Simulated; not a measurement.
# Si2ThOs2, r2SCAN with spin-orbit coupling: a self-consistent calculation at fixed positions

Program: an electronic-structure code (development build), plane waves with its own PAW datasets. The cell matches entry 1538228 of the Crystallography Open Database, at 1.016 times its volume per atom.

## Input

Lengths are in Å, energies in eV and positions fractional. Keys for the starting density, mixing and convergence are left out.

```yaml
crystal:
  lattice:
    - [0.0, 4.211689, 0.0]
    - [4.211689, 0.0, 0.0]
    - [2.105844, 2.105844, -4.930743]
  atoms:
    - { symbol: Si, position: [0.375, 0.375, 0.25] }
    - { symbol: Si, position: [0.625, 0.625, 0.75] }
    - { symbol: Th, position: [0.0, 0.0, 0.0] }
    - { symbol: Os, position: [0.75, 0.25, 0.5] }
    - { symbol: Os, position: [0.25, 0.75, 0.5] }
kpoints:
  mp_grid: { grid: [5, 5, 4], shift: [0.5, 0.5, 0.5] }
magnetization:
  noncollinear: true
  spin_orbit: true
scf:
  occupations: { method: fermi_dirac }
hamiltonian:
  pseudopotentials: { kind: paw_fr }
  xc: r2scan
basis:
  ecutwfc: 500
```

## Result

- Free energy: -37241.1207 eV per cell, -7448.2241 eV per atom (its zero depends on the PAW datasets)
- Energy extrapolated to zero smearing: -37241.0754 eV per cell
- Valence electrons: 52
- k-points at the start of the run: 30
- Spin: spinor wavefunctions, with every site's spin moment under 0.01 μB

Electrons near each atom are the smooth valence density's integral over a sphere (radii in Å: Si 1.40, Th 1.40, Os 1.40). The spheres may overlap, only waves up to 11 Å⁻¹ are summed, and the values aren't ionic charges.

| Atom | Electrons |
|---|---|
| Si 1 | 4.01 |
| Si 2 | 4.01 |
| Th 3 | 8.51 |
| Os 4 | 15.11 |
| Os 5 | 15.11 |

Long-wave Fourier components of the smooth valence density, as its integral over the cell times exp(-iG·r), in electrons:

| h k l | d, Å | Re | Im |
|---|---|---|---|
| 0 0 1 | 4.931 | -18.2 | 0.00 |
| 0 1 0 | 3.873 | 3.17 | 0.00 |
| 1 0 0 | 3.873 | 3.17 | 0.00 |
| 0 1 1 | 3.873 | 3.17 | 0.00 |
| 1 0 1 | 3.873 | 3.17 | 0.00 |
| 1 -1 0 | 2.978 | -12.3 | 0.00 |
| 1 1 1 | 2.978 | -12.3 | 0.00 |
| 0 1 2 | 2.591 | 3.58 | 0.00 |
| 0 1 -1 | 2.591 | 3.58 | 0.00 |
| 1 0 -1 | 2.591 | 3.58 | 0.00 |
| 1 0 2 | 2.591 | 3.58 | 0.00 |
| 1 1 0 | 2.549 | 17.5 | 0.00 |
| 1 1 2 | 2.549 | 17.5 | 0.00 |
| 1 -1 1 | 2.549 | 17.5 | 0.00 |

This state isn't known to be the ground state.
